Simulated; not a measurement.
# Bi2Mg2Cu, a composed functional: a self-consistent calculation at fixed positions

Program: an electronic-structure code (development build), plane waves with its own PAW datasets. The cell is a known structure type with other elements put in, at an estimated volume. It was generated, and needn't be a real material.

## Input

Lengths are in Å, energies in eV and positions fractional. Keys for the starting density, mixing and convergence are left out.

```yaml
crystal:
  lattice:
    - [2.294317, 3.973871, 0.0]
    - [-2.294317, 3.973871, 0.0]
    - [0.0, 0.0, 7.761023]
  atoms:
    - { symbol: Bi, position: [0.3333, 0.3334, 0.2641] }
    - { symbol: Bi, position: [0.6667, 0.6666, 0.7359] }
    - { symbol: Mg, position: [0.3333, 0.3334, 0.6274] }
    - { symbol: Mg, position: [0.6667, 0.6666, 0.3726] }
    - { symbol: Cu, position: [0.0, 0.0, 0.0] }
kpoints:
  mp_grid: { grid: [3, 3, 1], shift: [0, 0, 0] }
magnetization:
  spin_polarized: false
scf:
  occupations: { method: fermi_dirac, width: 0.0315 }
hamiltonian:
  pseudopotentials: { kind: paw }
  xc:
    exchange: pbe
    correlation: pbe
    exx: { coeff: 0.326, omega: 0.107 }
basis:
  ecutwfc: 420
```

## Result

The hybrid ran on the mesh above. Its free energy and density were then corrected to a 5×5×3 mesh, by adding the change that a PBE run showed between the two meshes.

- Free energy: -35274.3111 eV per cell, -7054.8622 eV per atom (its zero depends on the PAW datasets)
- Valence electrons: 69
- k-points at the start of the run: 4
- Spin: not polarised

Electrons near each atom are the smooth valence density's integral over a sphere (radii in Å: Bi 1.40, Mg 1.40, Cu 1.40). The spheres may overlap, only waves up to 11 Å⁻¹ are summed, and the values aren't ionic charges.

| Atom | Electrons |
|---|---|
| Bi 1 | 12.98 |
| Bi 2 | 12.98 |
| Mg 3 | 9.01 |
| Mg 4 | 9.01 |
| Cu 5 | 17.87 |

Long-wave Fourier components of the smooth valence density, as its integral over the cell times exp(-iG·r), in electrons:

| h k l | d, Å | Re | Im |
|---|---|---|---|
| 0 0 1 | 7.761 | 2.85 | 0.00 |
| 0 1 0 | 3.974 | -1.96 | 0.00 |
| 1 1 0 | 3.974 | -1.92 | 0.00 |
| 1 0 0 | 3.974 | -1.92 | 0.00 |
| 0 0 2 | 3.881 | -4.10 | 0.00 |
| 0 1 1 | 3.537 | 15.0 | 0.00 |
| 0 1 -1 | 3.537 | 28.3 | 0.00 |
| 1 1 1 | 3.537 | 28.3 | 0.00 |
| 1 1 -1 | 3.537 | 15.0 | 0.00 |
| 1 0 1 | 3.537 | 15.0 | 0.00 |
| 1 0 -1 | 3.537 | 28.3 | 0.00 |
| 0 1 2 | 2.776 | 11.8 | 0.00 |
| 0 1 -2 | 2.776 | 30.9 | 0.00 |
| 1 0 2 | 2.776 | 11.8 | 0.00 |

This state isn't known to be the ground state.
